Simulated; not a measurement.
# Bi2Se2, LC-ωPBE: a self-consistent calculation at fixed positions

Program: an electronic-structure code (development build), plane waves with its own PAW datasets. The cell is strained, with displaced atoms. It was generated, and needn't be a real material.

## Input

Lengths are in Å, energies in eV and positions fractional. Keys for the starting density, mixing and convergence are left out.

```yaml
crystal:
  lattice:
    - [-2.978939, -0.006002, 2.991753]
    - [3.004275, -0.001083, 3.017088]
    - [0.004919, 6.003567, -0.007086]
  atoms:
    - { symbol: Bi, position: [0.934082, 0.035765, 0.98588] }
    - { symbol: Bi, position: [0.544422, 0.500139, 0.529628] }
    - { symbol: Se, position: [0.972286, 0.021391, 0.549332] }
    - { symbol: Se, position: [0.442302, 0.496043, 0.010799] }
kpoints:
  mp_grid: { grid: [3, 3, 2], shift: [0, 0, 0] }
magnetization:
  spin_polarized: false
scf:
  occupations: { method: methfessel_paxton, width: 0.0267 }
hamiltonian:
  pseudopotentials: { kind: paw }
  xc: lc_wpbe
basis:
  ecutwfc: 420
```

## Result

The hybrid ran on the mesh above. Its free energy and density were then corrected to a 4×4×3 mesh, by adding the change that a PBE run showed between the two meshes.

- Free energy: -35709.3979 eV per cell, -8927.3495 eV per atom (its zero depends on the PAW datasets)
- Valence electrons: 62
- k-points at the start of the run: 10
- Spin: not polarised

Electrons near each atom are the smooth valence density's integral over a sphere (radii in Å: Bi 1.40, Se 1.40). The spheres may overlap, only waves up to 11 Å⁻¹ are summed, and the values aren't ionic charges.

| Atom | Electrons |
|---|---|
| Bi 1 | 12.70 |
| Bi 2 | 12.72 |
| Se 3 | 15.09 |
| Se 4 | 14.99 |

Long-wave Fourier components of the smooth valence density, as its integral over the cell times exp(-iG·r), in electrons:

| h k l | d, Å | Re | Im |
|---|---|---|---|
| 0 0 1 | 6.003 | 0.82 | 6.77 |
| 0 1 0 | 4.258 | -0.53 | -4.38 |
| 1 0 0 | 4.222 | 0.09 | 4.70 |
| 0 1 -1 | 3.474 | -6.02 | -4.26 |
| 0 1 1 | 3.472 | -4.74 | 2.70 |
| 1 0 -1 | 3.458 | -3.76 | -8.37 |
| 1 0 1 | 3.449 | -7.10 | -1.51 |
| 1 1 0 | 3.004 | 36.2 | 3.88 |
| 0 0 2 | 3.002 | 34.6 | -9.28 |
| 1 -1 0 | 2.991 | 34.4 | 9.40 |
| 1 1 -1 | 2.689 | -0.43 | 2.27 |
| 1 1 1 | 2.684 | 0.30 | 10.9 |
| 1 -1 -1 | 2.679 | 0.07 | 2.27 |
| 1 -1 1 | 2.676 | -1.43 | 10.3 |

This state isn't known to be the ground state.
